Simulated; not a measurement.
# B4Cd2Mo, a composed functional: a self-consistent calculation at fixed positions

Program: an electronic-structure code (development build), plane waves with its own PAW datasets. The cell is a known structure type with other elements put in, at an estimated volume. It was generated, and needn't be a real material.

## Input

Lengths are in Å, energies in eV and positions fractional. Keys for the starting density, mixing and convergence are left out.

```yaml
crystal:
  lattice:
    - [0.0, 0.0, 3.36909593]
    - [3.53167926, 0.0, 0.0]
    - [1.76583963, 7.16948987, -1.68454746]
  atoms:
    - { symbol: B, position: [0.944, 0.556, 0.888] }
    - { symbol: B, position: [0.056, 0.444, 0.112] }
    - { symbol: B, position: [0.375, 0.625, 0.75] }
    - { symbol: B, position: [0.625, 0.375, 0.25] }
    - { symbol: Cd, position: [0.18, 0.82, 0.36] }
    - { symbol: Cd, position: [0.82, 0.18, 0.64] }
    - { symbol: Mo, position: [0.5, 0.0, 0.0] }
kpoints:
  mp_grid: { grid: [6, 5, 3], shift: [0.0, 0.5, 0.5] }
magnetization:
  spin_polarized: false
scf:
  occupations: { method: gaussian, width: 0.018 }
  lower_state_search: "off"
hamiltonian:
  pseudopotentials: { kind: paw }
  xc:
    exchange: { pbe: { weight: 1.0, kappa: 1.258, mu: 0.2087 } }
    correlation: lyp
basis:
  ecutwfc: 420
```

## Result

- Free energy: -22067.0806 eV per cell, -3152.4401 eV per atom (its zero depends on the PAW datasets)
- Energy extrapolated to zero smearing: -22067.0803 eV per cell
- Valence electrons: 66
- k-points at the start of the run: 46
- Spin: not polarised

Electrons near each atom are the smooth valence density's integral over a sphere (radii in Å: B 1.15, Cd 1.40, Mo 1.40). The spheres may overlap, only waves up to 11 Å⁻¹ are summed, and the values aren't ionic charges.

| Atom | Electrons |
|---|---|
| B 1 | 3.15 |
| B 2 | 3.15 |
| B 3 | 2.76 |
| B 4 | 2.76 |
| Cd 5 | 18.85 |
| Cd 6 | 18.85 |
| Mo 7 | 12.58 |

Long-wave Fourier components of the smooth valence density, as its integral over the cell times exp(-iG·r), in electrons:

| h k l | d, Å | Re | Im |
|---|---|---|---|
| 0 0 1 | 7.170 | -7.10 | 0.00 |
| 0 0 2 | 3.585 | 0.50 | 0.00 |
| 0 1 0 | 3.429 | 15.7 | 0.00 |
| 0 1 1 | 3.429 | 15.7 | 0.00 |
| 1 0 0 | 3.280 | 4.44 | 0.00 |
| 1 0 -1 | 3.280 | 4.44 | 0.00 |
| 0 1 2 | 2.840 | -17.3 | 0.00 |
| 0 1 -1 | 2.840 | -17.3 | 0.00 |
| 1 0 1 | 2.754 | -28.5 | 0.00 |
| 1 0 -2 | 2.754 | -28.5 | 0.00 |
| 1 1 0 | 2.438 | 16.8 | 0.00 |
| 1 -1 -1 | 2.438 | 16.8 | 0.00 |
| 0 0 3 | 2.390 | 24.5 | 0.00 |
| 1 1 1 | 2.308 | -20.7 | 0.00 |

This state isn't known to be the ground state.
